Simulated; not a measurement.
# NaScSe2, r2SCAN: a self-consistent calculation at fixed positions

Program: an electronic-structure code (development build), plane waves with its own PAW datasets. The cell is disordered. It was generated, and needn't be a real material.

## Input

Lengths are in Å, energies in eV and positions fractional. Keys for the starting density, mixing and convergence are left out.

```yaml
crystal:
  lattice:
    - [4.780269, 0.353446, 0.143729]
    - [0.818462, 4.572534, -0.072022]
    - [0.882954, 1.027972, 4.559462]
  atoms:
    - { symbol: Na, position: [0.993289, 0.067085, 0.403713] }
    - { symbol: Sc, position: [0.403537, 0.449775, 0.462947] }
    - { symbol: Se, position: [0.768876, 0.567977, 0.810125] }
    - { symbol: Se, position: [0.178172, 0.7525, 0.941488] }
kpoints:
  mp_grid: { grid: [4, 4, 4], shift: [0.0, 0.5, 0.5] }
magnetization:
  spin_polarized: false
scf:
  occupations: { method: fermi_dirac }
  lower_state_search: "off"
hamiltonian:
  pseudopotentials: { kind: paw }
  xc: r2scan
basis:
  ecutwfc: 500
```

## Result

- Free energy: -14586.7635 eV per cell, -3646.6909 eV per atom (its zero depends on the PAW datasets)
- Energy extrapolated to zero smearing: -14586.7157 eV per cell
- Valence electrons: 52
- k-points at the start of the run: 32
- Spin: not polarised

Electrons near each atom are the smooth valence density's integral over a sphere (radii in Å: Na 1.40, Sc 1.40, Se 1.40). The spheres may overlap, only waves up to 11 Å⁻¹ are summed, and the values aren't ionic charges.

| Atom | Electrons |
|---|---|
| Na 1 | 8.37 |
| Sc 2 | 9.36 |
| Se 3 | 15.04 |
| Se 4 | 15.09 |

Long-wave Fourier components of the smooth valence density, as its integral over the cell times exp(-iG·r), in electrons:

| h k l | d, Å | Re | Im |
|---|---|---|---|
| 1 0 0 | 4.567 | 8.35 | -3.10 |
| 0 0 1 | 4.550 | 3.22 | 11.1 |
| 0 1 0 | 4.424 | -12.6 | 13.2 |
| 1 0 1 | 3.567 | -2.78 | -1.49 |
| 1 1 0 | 3.565 | 15.6 | -2.22 |
| 0 1 1 | 3.512 | -13.4 | 5.22 |
| 1 1 1 | 3.314 | 5.64 | -8.55 |
| 1 0 -1 | 2.964 | 11.6 | -2.23 |
| 0 1 -1 | 2.915 | 7.29 | 26.6 |
| 1 -1 0 | 2.894 | 5.38 | -10.1 |
| 1 1 -1 | 2.478 | -7.36 | 3.93 |
| 1 -1 -1 | 2.447 | -27.7 | -6.31 |
| 1 -1 1 | 2.437 | -4.43 | -15.4 |
| 2 0 0 | 2.284 | -6.66 | 0.12 |

This state isn't known to be the ground state.
